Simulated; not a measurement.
# Ho2O2Te2, PBE +U: a self-consistent calculation at fixed positions

Program: an electronic-structure code (development build), plane waves with its own PAW datasets. The cell is a known structure type with other elements put in, then strained and with its atoms displaced. It was generated, and needn't be a real material.

## Input

Lengths are in Å, energies in eV and positions fractional. Keys for the starting density, mixing and convergence are left out.

```yaml
crystal:
  lattice:
    - [4.027423, 0.025912, -0.011416]
    - [0.025912, 4.039515, 0.04816]
    - [-0.020927, 0.088285, 7.48777]
  atoms:
    - { symbol: Ho, position: [0.970248, 0.504358, 0.175522] }
    - { symbol: Ho, position: [0.470607, 0.010511, 0.815649] }
    - { symbol: O, position: [0.016833, 0.066911, 0.985457] }
    - { symbol: O, position: [0.484581, 0.53593, 0.013954] }
    - { symbol: Te, position: [0.024498, 0.485064, 0.618295] }
    - { symbol: Te, position: [0.499418, 0.985233, 0.348848] }
kpoints:
  mp_grid: { grid: [5, 5, 3], shift: [0.5, 0.5, 0.5] }
magnetization:
  spin_polarized: true
scf:
  occupations: { method: fermi_dirac }
hamiltonian:
  pseudopotentials: { kind: paw }
  xc: pbe
  hubbard:
    projectors: all-electron-ortho-atomic
    sites: [{ species: Ho, l: f, u_eff: 3.95 }]
basis:
  ecutwfc: 420
```

## Result

- Free energy: -37739.0200 eV per cell, -6289.8367 eV per atom (its zero depends on the PAW datasets)
- Energy extrapolated to zero smearing: -37738.9513 eV per cell
- Valence electrons: 86
- k-points at the start of the run: 38
- Spin: collinear
- Total spin moment of the cell: about 7.8 μB

Electrons near each atom are the smooth valence density's integral over a sphere (radii in Å: Ho 1.40, O 0.95, Te 1.40). The spheres may overlap, only waves up to 11 Å⁻¹ are summed, and the values aren't ionic charges. The spin moments are the program's own, from other spheres that don't overlap.

| Atom | Electrons | Spin moment, μB |
|---|---|---|
| Ho 1 | 18.79 | 3.91 |
| Ho 2 | 18.73 | 3.90 |
| O 3 | 5.61 | -0.02 |
| O 4 | 5.60 | -0.02 |
| Te 5 | 14.12 | -0.05 |
| Te 6 | 14.13 | -0.06 |

Long-wave Fourier components of the smooth valence density, as its integral over the cell times exp(-iG·r), in electrons:

| h k l | d, Å | Re | Im |
|---|---|---|---|
| 0 0 1 | 7.486 | 8.78 | -1.52 |
| 0 1 0 | 4.038 | -0.39 | -1.60 |
| 1 0 0 | 4.027 | -0.11 | -2.85 |
| 0 0 2 | 3.743 | -12.1 | -1.59 |
| 0 1 1 | 3.590 | 3.65 | 10.9 |
| 1 0 -1 | 3.555 | -6.92 | 10.0 |
| 1 0 1 | 3.538 | 5.23 | -9.26 |
| 0 1 -1 | 3.519 | -2.46 | -12.7 |
| 1 1 0 | 2.870 | -35.5 | -6.72 |
| 1 -1 0 | 2.833 | -34.1 | -0.23 |
| 0 1 2 | 2.778 | -5.10 | 37.1 |
| 1 0 -2 | 2.750 | 2.29 | 33.5 |
| 1 0 2 | 2.734 | 6.80 | -34.8 |
| 0 1 -2 | 2.713 | -4.56 | -37.9 |

This state isn't known to be the ground state. An open f shell has many self-consistent states, and a run often ends in a higher one.
